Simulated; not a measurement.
# SnS, Hartree-Fock: a self-consistent calculation at fixed positions

Program: an electronic-structure code (development build), plane waves with its own PAW datasets. The cell is a known structure type with other elements put in, at an estimated volume. It was generated, and needn't be a real material.

## Input

Lengths are in Å, energies in eV and positions fractional. Keys for the starting density, mixing and convergence are left out.

```yaml
crystal:
  lattice:
    - [0.0, 2.815926, 2.815926]
    - [2.815926, 0.0, 2.815926]
    - [2.815926, 2.815926, 0.0]
  atoms:
    - { symbol: Sn, position: [0.0, 0.0, 0.0] }
    - { symbol: S, position: [0.5, 0.5, 0.5] }
kpoints:
  mp_grid: { grid: [3, 3, 3], shift: [0, 0, 0] }
magnetization:
  spin_polarized: false
scf:
  occupations: { method: fermi_dirac, width: 0.0274 }
hamiltonian:
  pseudopotentials: { kind: paw }
  xc: hf
basis:
  ecutwfc: 420
```

## Result

The hybrid ran on the mesh above. Its free energy and density were then corrected to a 6×6×6 mesh, by adding the change that a PBE run showed between the two meshes.

- Free energy: -6852.3571 eV per cell, -3426.1785 eV per atom (its zero depends on the PAW datasets)
- Valence electrons: 20
- k-points at the start of the run: 4
- Spin: not polarised

Electrons near each atom are the smooth valence density's integral over a sphere (radii in Å: Sn 1.40, S 1.32). The spheres may overlap, only waves up to 11 Å⁻¹ are summed, and the values aren't ionic charges.

| Atom | Electrons |
|---|---|
| Sn 1 | 12.01 |
| S 2 | 5.44 |

Long-wave Fourier components of the smooth valence density, as its integral over the cell times exp(-iG·r), in electrons:

| h k l | d, Å | Re | Im |
|---|---|---|---|
| 0 0 1 | 3.252 | 5.58 | 0.00 |
| 0 1 0 | 3.252 | 5.58 | 0.00 |
| 1 0 0 | 3.252 | 5.58 | 0.00 |
| 1 1 1 | 3.252 | 5.58 | 0.00 |
| 0 1 1 | 2.816 | 10.1 | 0.00 |
| 1 0 1 | 2.816 | 10.1 | 0.00 |
| 1 1 0 | 2.816 | 10.1 | 0.00 |
| 0 1 -1 | 1.991 | 5.97 | 0.00 |
| 1 0 -1 | 1.991 | 5.97 | 0.00 |
| 1 1 2 | 1.991 | 5.97 | 0.00 |
| 1 2 1 | 1.991 | 5.97 | 0.00 |
| 1 -1 0 | 1.991 | 5.97 | 0.00 |
| 2 1 1 | 1.991 | 5.97 | 0.00 |
| 1 1 -1 | 1.698 | 3.96 | 0.00 |

This state isn't known to be the ground state.
